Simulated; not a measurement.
# Rb2PbCl6, a composed functional: a self-consistent calculation at fixed positions

Program: an electronic-structure code (development build), plane waves with its own PAW datasets. The cell is a known structure type with other elements put in, at an estimated volume. It was generated, and needn't be a real material.

## Input

Lengths are in Å, energies in eV and positions fractional. Keys for the starting density, mixing and convergence are left out.

```yaml
crystal:
  lattice:
    - [0.0, 5.143991, 5.143991]
    - [5.143991, 0.0, 5.143991]
    - [5.143991, 5.143991, 0.0]
  atoms:
    - { symbol: Rb, position: [0.25, 0.25, 0.25] }
    - { symbol: Rb, position: [0.75, 0.75, 0.75] }
    - { symbol: Pb, position: [0.0, 0.0, 0.0] }
    - { symbol: Cl, position: [0.76, 0.24, 0.24] }
    - { symbol: Cl, position: [0.24, 0.76, 0.24] }
    - { symbol: Cl, position: [0.24, 0.76, 0.76] }
    - { symbol: Cl, position: [0.76, 0.24, 0.76] }
    - { symbol: Cl, position: [0.24, 0.24, 0.76] }
    - { symbol: Cl, position: [0.76, 0.76, 0.24] }
kpoints:
  mp_grid: { grid: [2, 2, 2], shift: [0, 0, 0] }
magnetization:
  spin_polarized: false
scf:
  occupations: { method: fermi_dirac }
hamiltonian:
  pseudopotentials: { kind: paw }
  xc:
    exchange: pbe
    correlation: pbe
    exx: { coeff: 0.333, omega: 0.209 }
basis:
  ecutwfc: 420
```

## Result

The hybrid ran on the mesh above. Its free energy and density were then corrected to a 3×3×3 mesh, by adding the change that a PBE run showed between the two meshes.

- Free energy: -24946.8702 eV per cell, -2771.8745 eV per atom (its zero depends on the PAW datasets)
- Valence electrons: 74
- k-points at the start of the run: 3
- Spin: not polarised

Electrons near each atom are the smooth valence density's integral over a sphere (radii in Å: Rb 1.40, Pb 1.40, Cl 1.28). The spheres may overlap, only waves up to 11 Å⁻¹ are summed, and the values aren't ionic charges.

| Atom | Electrons |
|---|---|
| Rb 1 | 7.44 |
| Rb 2 | 7.44 |
| Pb 3 | 12.07 |
| Cl 4 | 6.24 |
| Cl 5 | 6.24 |
| Cl 6 | 6.24 |
| Cl 7 | 6.24 |
| Cl 8 | 6.24 |
| Cl 9 | 6.24 |

Long-wave Fourier components of the smooth valence density, as its integral over the cell times exp(-iG·r), in electrons:

| h k l | d, Å | Re | Im |
|---|---|---|---|
| 0 0 1 | 5.940 | 13.6 | 0.00 |
| 0 1 0 | 5.940 | 13.6 | 0.00 |
| 1 0 0 | 5.940 | 13.6 | 0.00 |
| 1 1 1 | 5.940 | 13.6 | 0.00 |
| 0 1 1 | 5.144 | 8.92 | 0.00 |
| 1 0 1 | 5.144 | 8.92 | 0.00 |
| 1 1 0 | 5.144 | 8.92 | 0.00 |
| 1 2 1 | 3.637 | 10.2 | 0.00 |
| 2 1 1 | 3.637 | 10.2 | 0.00 |
| 0 1 -1 | 3.637 | 10.2 | 0.00 |
| 1 0 -1 | 3.637 | 10.2 | 0.00 |
| 1 1 2 | 3.637 | 10.2 | 0.00 |
| 1 -1 0 | 3.637 | 10.2 | 0.00 |
| 0 1 2 | 3.102 | 7.16 | 0.00 |

This state isn't known to be the ground state.
